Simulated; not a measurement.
# SrN2C, PBE: a self-consistent calculation at fixed positions

Program: an electronic-structure code (development build), plane waves with its own PAW datasets. The cell is a slab in vacuum. It was generated, and needn't be a real material.

## Input

Lengths are in Å, energies in eV and positions fractional. Keys for the starting density, mixing and convergence are left out.

```yaml
crystal:
  lattice:
    - [5.548941, 0.0, 0.0]
    - [1.434647, -3.710785, 0.0]
    - [0.0, 0.0, 19.32968054]
  atoms:
    - { symbol: Sr, position: [0.375636, 0.165557, 0.54633943] }
    - { symbol: "N", position: [0.19439, 0.739158, 0.46958019] }
    - { symbol: "N", position: [0.738205, 0.949774, 0.45366057] }
    - { symbol: C, position: [0.954109, 0.857422, 0.4608251] }
kpoints:
  mp_grid: { grid: [4, 5, 1], shift: [0.0, 0.0, 0.0] }
magnetization:
  spin_polarized: false
scf:
  occupations: { method: fermi_dirac }
hamiltonian:
  pseudopotentials: { kind: paw }
  xc: pbe
basis:
  ecutwfc: 420
```

## Result

- Free energy: -4562.5018 eV per cell, -1140.6255 eV per atom (its zero depends on the PAW datasets)
- Energy extrapolated to zero smearing: -4562.4564 eV per cell
- Valence electrons: 24
- k-points at the start of the run: 11
- Spin: not polarised

Electrons near each atom are the smooth valence density's integral over a sphere (radii in Å: Sr 1.40, N 1.02, C 1.06). The spheres may overlap, only waves up to 11 Å⁻¹ are summed, and the values aren't ionic charges.

| Atom | Electrons |
|---|---|
| Sr 1 | 8.00 |
| N 2 | 5.18 |
| N 3 | 5.44 |
| C 4 | 5.54 |

Long-wave Fourier components of the smooth valence density, as the integral over the cell of the density times exp(-iG·r), in electrons:

| h k l | d, Å | Re | Im |
|---|---|---|---|
| 0 0 1 | 19.330 | -22.8 | -0.75 |
| 0 0 2 | 9.665 | 19.4 | 1.63 |
| 0 0 3 | 6.443 | -14.7 | -2.58 |
| 1 0 0 | 5.176 | -0.99 | -3.96 |
| 1 0 1 | 5.000 | 2.96 | 1.54 |
| 1 0 -1 | 5.000 | -1.30 | 6.09 |
| 0 0 4 | 4.832 | 9.55 | 3.41 |
| 1 0 2 | 4.563 | -4.29 | 0.77 |
| 1 0 -2 | 4.563 | 3.46 | -7.63 |
| 1 0 3 | 4.035 | 4.83 | -2.65 |
| 1 0 -3 | 4.035 | -5.10 | 8.40 |
| 0 0 5 | 3.866 | -4.57 | -3.96 |
| 1 1 0 | 3.716 | -2.37 | 9.22 |
| 0 1 0 | 3.711 | 8.06 | 2.41 |

This state isn't known to be the ground state.
